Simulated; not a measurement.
# OH2, r2SCAN: a self-consistent calculation at fixed positions

Program: an electronic-structure code (development build), plane waves with its own PAW datasets. The system is an isolated atom, molecule or cluster in a periodic box.

## Input

Lengths are in Å, energies in eV and positions fractional. Keys for the starting density, mixing and convergence are left out.

```yaml
crystal:
  lattice:
    - [9.317692, 0.0, 0.0]
    - [0.0, 10.113622, 0.0]
    - [0.0, 0.0, 9.706709]
  atoms:
    - { symbol: O, position: [0.526813833, 0.519568841, 0.545777759] }
    - { symbol: H, position: [0.515255305, 0.564053044, 0.454222241] }
    - { symbol: H, position: [0.473186167, 0.435946956, 0.544065386] }
kpoints:
  mp_grid: { grid: [1, 1, 1], shift: [0.0, 0.0, 0.0] }
magnetization:
  spin_polarized: false
scf:
  occupations: { method: fermi_dirac }
  lower_state_search: "off"
hamiltonian:
  pseudopotentials: { kind: paw }
  xc: r2scan
basis:
  ecutwfc: 500
```

## Result

- Free energy: -600.3007 eV per cell, -200.1002 eV per atom (its zero depends on the PAW datasets)
- Energy extrapolated to zero smearing: -600.3007 eV per cell
- Valence electrons: 8
- k-points at the start of the run: 1
- Spin: not polarised

Electrons near each atom are the smooth valence density's integral over a sphere (radii in Å: O 0.95, H 0.66). The spheres may overlap, only waves up to 11 Å⁻¹ are summed, and the values aren't ionic charges.

| Atom | Electrons |
|---|---|
| O 1 | 5.93 |
| H 2 | 0.96 |
| H 3 | 1.01 |

Long-wave Fourier components of the smooth valence density, as its integral over the cell times exp(-iG·r), in electrons:

| h k l | d, Å | Re | Im |
|---|---|---|---|
| 0 1 0 | 10.114 | -7.59 | 0.79 |
| 0 0 1 | 9.707 | -7.39 | 1.81 |
| 1 0 0 | 9.318 | -7.56 | 1.02 |
| 0 1 1 | 7.003 | 6.90 | -2.45 |
| 0 1 -1 | 7.003 | 7.13 | 1.01 |
| 1 1 0 | 6.853 | 7.01 | -1.73 |
| 1 -1 0 | 6.853 | 7.33 | -0.23 |
| 1 0 1 | 6.722 | 6.74 | -2.65 |
| 1 0 -1 | 6.722 | 7.23 | 0.76 |
| 1 1 1 | 5.598 | -6.15 | 3.19 |
| 1 1 -1 | 5.598 | -6.83 | 0.00 |
| 1 -1 1 | 5.598 | -6.65 | 1.89 |
| 1 -1 -1 | 5.598 | -6.91 | -1.45 |
| 0 2 0 | 5.057 | 6.49 | -1.41 |

This state isn't known to be the ground state.
